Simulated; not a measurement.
# BeGe2Al2Pt2ZnCd, a composed functional: a self-consistent calculation at fixed positions

Program: an electronic-structure code (development build), plane waves with its own PAW datasets. The cell is a stack of two films. It was generated, and needn't be a real material.

## Input

Lengths are in Å, energies in eV and positions fractional. Keys for the starting density, mixing and convergence are left out.

```yaml
crystal:
  lattice:
    - [6.909363, -0.048716, -0.00517]
    - [0.027811, -3.9094, 0.017126]
    - [-0.004276, -0.02481, 5.747042]
  atoms:
    - { symbol: Be, position: [0.900664, 0.850509, 0.084984] }
    - { symbol: Ge, position: [0.175206, 0.354024, 0.25256] }
    - { symbol: Ge, position: [0.647556, 0.842157, 0.458052] }
    - { symbol: Al, position: [0.542336, 0.357023, 0.269153] }
    - { symbol: Al, position: [0.255297, 0.822931, 0.432649] }
    - { symbol: Pt, position: [0.648019, 0.379988, 0.799686] }
    - { symbol: Pt, position: [0.177673, 0.373934, 0.744522] }
    - { symbol: Zn, position: [0.389556, 0.900771, 0.746082] }
    - { symbol: Cd, position: [0.903443, 0.884165, 0.757046] }
kpoints:
  mp_grid: { grid: [3, 5, 3], shift: [0.0, 0.0, 0.5] }
magnetization:
  spin_polarized: false
scf:
  occupations: { method: fermi_dirac }
  lower_state_search: "off"
hamiltonian:
  pseudopotentials: { kind: paw }
  xc: { exchange: r2scan, correlation: pbe }
basis:
  ecutwfc: 500
```

## Result

- Free energy: -46436.4301 eV per cell, -5159.6033 eV per atom (its zero depends on the PAW datasets)
- Energy extrapolated to zero smearing: -46436.3795 eV per cell
- Valence electrons: 104
- k-points at the start of the run: 23
- Spin: not polarised

Electrons near each atom are the smooth valence density's integral over a sphere (radii in Å: Be 1.31, Ge 1.40, Al 1.40, Pt 1.40, Zn 1.40, Cd 1.40). The spheres may overlap, only waves up to 11 Å⁻¹ are summed, and the values aren't ionic charges.

| Atom | Electrons |
|---|---|
| Be 1 | 2.02 |
| Ge 2 | 13.24 |
| Ge 3 | 13.42 |
| Al 4 | 2.23 |
| Al 5 | 2.84 |
| Pt 6 | 17.02 |
| Pt 7 | 17.10 |
| Zn 8 | 11.87 |
| Cd 9 | 19.24 |

Long-wave Fourier components of the smooth valence density, as its integral over the cell times exp(-iG·r), in electrons:

| h k l | d, Å | Re | Im |
|---|---|---|---|
| 1 0 0 | 6.909 | 1.13 | -0.12 |
| 0 0 1 | 5.747 | -8.23 | 39.7 |
| 1 0 -1 | 4.422 | 14.4 | -3.84 |
| 1 0 1 | 4.415 | -3.29 | -1.03 |
| 0 1 0 | 3.909 | -0.09 | -1.36 |
| 2 0 0 | 3.454 | -13.4 | -17.0 |
| 1 1 0 | 3.423 | -17.7 | 9.16 |
| 1 -1 0 | 3.382 | 16.2 | 14.9 |
| 0 1 1 | 3.245 | -11.6 | -3.80 |
| 0 1 -1 | 3.219 | -2.69 | -16.1 |
| 2 0 -1 | 2.963 | 15.4 | 4.09 |
| 2 0 1 | 2.959 | -9.99 | 9.60 |
| 1 1 1 | 2.950 | 8.38 | 13.7 |
| 1 1 -1 | 2.932 | 17.3 | -11.1 |

This state isn't known to be the ground state.
